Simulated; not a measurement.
# Mg2Se6As2, PBE: a self-consistent calculation at fixed positions

Program: an electronic-structure code (development build), plane waves with its own PAW datasets. The cell is a known structure type with other elements put in, then strained and with its atoms displaced. It was generated, and needn't be a real material.

## Input

Lengths are in Å, energies in eV and positions fractional. Keys for the starting density, mixing and convergence are left out.

```yaml
crystal:
  lattice:
    - [6.359117, 0.146541, 0.042521]
    - [-3.05265, 5.62837, -0.173749]
    - [-0.039911, -3.986169, 7.018863]
  atoms:
    - { symbol: Mg, position: [0.172363, 0.354467, 0.490976] }
    - { symbol: Mg, position: [0.812174, 0.686782, 0.483248] }
    - { symbol: Se, position: [0.388731, 0.076856, 0.230478] }
    - { symbol: Se, position: [0.112157, 0.519393, 0.228914] }
    - { symbol: Se, position: [0.727525, 0.872723, 0.249187] }
    - { symbol: Se, position: [0.60538, 0.859616, 0.723798] }
    - { symbol: Se, position: [0.899505, 0.462494, 0.761506] }
    - { symbol: Se, position: [0.265972, 0.170486, 0.752381] }
    - { symbol: As, position: [0.413384, 0.868038, 0.349887] }
    - { symbol: As, position: [0.570173, 0.12205, 0.667847] }
kpoints:
  mp_grid: { grid: [4, 4, 3], shift: [0.5, 0.0, 0.5] }
magnetization:
  spin_polarized: false
scf:
  occupations: { method: fermi_dirac, width: 0.0147 }
  lower_state_search: "off"
hamiltonian:
  pseudopotentials: { kind: paw }
  xc: pbe
total_charge: -1
basis:
  ecutwfc: 420
```

## Result

- Free energy: -46362.9179 eV per cell, -4636.2918 eV per atom (its zero depends on the PAW datasets)
- Energy extrapolated to zero smearing: -46362.9151 eV per cell
- Valence electrons: 147
- k-points at the start of the run: 24
- Spin: not polarised

Electrons near each atom are the smooth valence density's integral over a sphere (radii in Å: Mg 1.40, Se 1.40, As 1.40). The spheres may overlap, only waves up to 11 Å⁻¹ are summed, and the values aren't ionic charges.

| Atom | Electrons |
|---|---|
| Mg 1 | 8.82 |
| Mg 2 | 8.90 |
| Se 3 | 15.46 |
| Se 4 | 15.67 |
| Se 5 | 15.29 |
| Se 6 | 15.52 |
| Se 7 | 15.45 |
| Se 8 | 15.23 |
| As 9 | 15.81 |
| As 10 | 15.58 |

Long-wave Fourier components of the smooth valence density, as its integral over the cell times exp(-iG·r), in electrons:

| h k l | d, Å | Re | Im |
|---|---|---|---|
| 0 0 1 | 6.909 | -30.1 | -0.61 |
| 0 1 -1 | 5.565 | -30.1 | -0.18 |
| 1 0 0 | 5.441 | -18.6 | -2.09 |
| 1 -1 0 | 5.215 | -24.8 | 7.66 |
| 1 0 -1 | 4.995 | 23.7 | -1.62 |
| 1 -1 1 | 4.897 | 12.2 | -0.04 |
| 0 1 0 | 4.879 | 19.1 | 2.12 |
| 0 1 -2 | 3.939 | -10.7 | 6.92 |
| 1 0 1 | 3.796 | -8.11 | -2.80 |
| 1 -1 -1 | 3.683 | -9.57 | -9.07 |
| 0 0 2 | 3.455 | -63.7 | -4.46 |
| 1 0 -2 | 3.366 | 9.74 | -4.14 |
| 1 -1 2 | 3.361 | 22.7 | 0.26 |
| 1 1 -1 | 3.325 | 4.58 | 1.89 |

This state isn't known to be the ground state.
